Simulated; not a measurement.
# Ti2O4, a composed functional: a self-consistent calculation at fixed positions

Program: an electronic-structure code (development build), plane waves with its own PAW datasets. The cell matches entry 1530151 of the Crystallography Open Database, at 1.000 times its volume per atom.

## Input

Lengths are in Å, energies in eV and positions fractional. Keys for the starting density, mixing and convergence are left out.

```yaml
crystal:
  lattice:
    - [-1.89, 1.89, 4.755]
    - [1.89, -1.89, 4.755]
    - [1.89, 1.89, -4.755]
  atoms:
    - { symbol: Ti, position: [0.0, 0.0, 0.0], spin: 1.0 }
    - { symbol: Ti, position: [0.75, 0.25, 0.5], spin: 1.0 }
    - { symbol: O, position: [0.1775, 0.1775, 0.0] }
    - { symbol: O, position: [0.9275, 0.4275, 0.5] }
    - { symbol: O, position: [0.5725, 0.0725, 0.5] }
    - { symbol: O, position: [0.8225, 0.8225, 0.0] }
kpoints:
  mp_grid: { grid: [5, 5, 7], shift: [0.5, 0.5, 0.0] }
magnetization:
  spin_polarized: true
scf:
  occupations: { method: fermi_dirac }
hamiltonian:
  pseudopotentials: { kind: paw }
  xc: { exchange: pbe, correlation: none }
basis:
  ecutwfc: 420
```

## Result

- Free energy: -7190.2434 eV per cell, -1198.3739 eV per atom (its zero depends on the PAW datasets)
- Energy extrapolated to zero smearing: -7190.2434 eV per cell
- Valence electrons: 48
- k-points at the start of the run: 54
- Spin: collinear, with every site's spin moment under 0.01 μB

Electrons near each atom are the smooth valence density's integral over a sphere (radii in Å: Ti 1.40, O 0.95). The spheres may overlap, only waves up to 11 Å⁻¹ are summed, and the values aren't ionic charges.

| Atom | Electrons |
|---|---|
| Ti 1 | 13.02 |
| Ti 2 | 13.02 |
| O 3 | 5.92 |
| O 4 | 5.92 |
| O 5 | 5.92 |
| O 6 | 5.92 |

Long-wave Fourier components of the smooth valence density, as its integral over the cell times exp(-iG·r), in electrons:

| h k l | d, Å | Re | Im |
|---|---|---|---|
| 1 0 -1 | 3.513 | 12.3 | -12.3 |
| 0 1 0 | 3.513 | 12.3 | -12.3 |
| 0 1 -1 | 3.513 | 12.3 | 12.3 |
| 1 0 0 | 3.513 | 12.3 | 12.3 |
| 2 1 -2 | 2.429 | -1.61 | -1.61 |
| 1 2 -2 | 2.429 | -1.61 | 1.61 |
| 1 2 -1 | 2.429 | -1.61 | -1.61 |
| 2 1 -1 | 2.429 | -1.61 | 1.61 |
| 2 2 -2 | 2.377 | 7.84 | 0.00 |
| 2 0 -1 | 2.330 | 2.46 | 0.00 |
| 0 2 -1 | 2.330 | 2.46 | 0.00 |
| 1 1 0 | 2.330 | 2.46 | 0.00 |
| 1 1 -2 | 2.330 | 2.46 | 0.00 |
| 1 -1 1 | 1.890 | 20.6 | 0.00 |

This state isn't known to be the ground state.
